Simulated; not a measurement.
# Pb2Mg2Cs, a composed functional: a self-consistent calculation at fixed positions

Program: an electronic-structure code (development build), plane waves with its own PAW datasets. The cell is a known structure type with other elements put in, then strained and with its atoms displaced. It was generated, and needn't be a real material.

## Input

Lengths are in Å, energies in eV and positions fractional. Keys for the starting density, mixing and convergence are left out.

```yaml
crystal:
  lattice:
    - [2.286052, 4.060806, -0.022379]
    - [-2.622143, 4.254848, -0.087833]
    - [0.110706, -0.107623, 8.629355]
  atoms:
    - { symbol: Pb, position: [0.306741, 0.345894, 0.246683] }
    - { symbol: Pb, position: [0.648301, 0.624749, 0.765325] }
    - { symbol: Mg, position: [0.326711, 0.299192, 0.657858] }
    - { symbol: Mg, position: [0.681912, 0.677559, 0.339325] }
    - { symbol: Cs, position: [0.026327, 0.012409, 0.012127] }
kpoints:
  mp_grid: { grid: [5, 4, 2], shift: [0.0, 0.0, 0.0] }
magnetization:
  spin_polarized: false
scf:
  occupations: { method: gaussian, width: 0.05 }
  lower_state_search: "off"
hamiltonian:
  pseudopotentials: { kind: paw }
  xc: { exchange: { slater: 0.11, rpbe: 0.89 }, correlation: lyp }
basis:
  ecutwfc: 420
```

## Result

- Free energy: -33215.3696 eV per cell, -6643.0739 eV per atom (its zero depends on the PAW datasets)
- Energy extrapolated to zero smearing: -33215.3660 eV per cell
- Valence electrons: 57
- k-points at the start of the run: 22
- Spin: not polarised

Electrons near each atom are the smooth valence density's integral over a sphere (radii in Å: Pb 1.40, Mg 1.40, Cs 1.40). The spheres may overlap, only waves up to 11 Å⁻¹ are summed, and the values aren't ionic charges.

| Atom | Electrons |
|---|---|
| Pb 1 | 12.16 |
| Pb 2 | 12.11 |
| Mg 3 | 8.83 |
| Mg 4 | 8.88 |
| Cs 5 | 6.76 |

Long-wave Fourier components of the smooth valence density, as its integral over the cell times exp(-iG·r), in electrons:

| h k l | d, Å | Re | Im |
|---|---|---|---|
| 0 0 1 | 8.625 | -1.00 | -0.74 |
| 0 1 0 | 4.370 | -13.9 | -2.05 |
| 0 0 2 | 4.313 | -21.9 | 0.63 |
| 1 1 0 | 4.147 | -13.0 | -3.32 |
| 1 0 0 | 4.077 | -11.4 | -1.91 |
| 0 1 -1 | 3.954 | 9.26 | 1.22 |
| 0 1 1 | 3.845 | 4.66 | -0.23 |
| 1 1 -1 | 3.773 | 2.72 | -4.84 |
| 1 1 1 | 3.703 | 16.1 | 1.71 |
| 1 0 1 | 3.698 | 3.06 | -2.97 |
| 1 0 -1 | 3.673 | 11.2 | 2.66 |
| 0 1 -2 | 3.124 | 28.7 | 2.91 |
| 1 1 -2 | 3.026 | 1.20 | 0.77 |
| 0 1 2 | 3.018 | 1.50 | -1.42 |

This state isn't known to be the ground state.
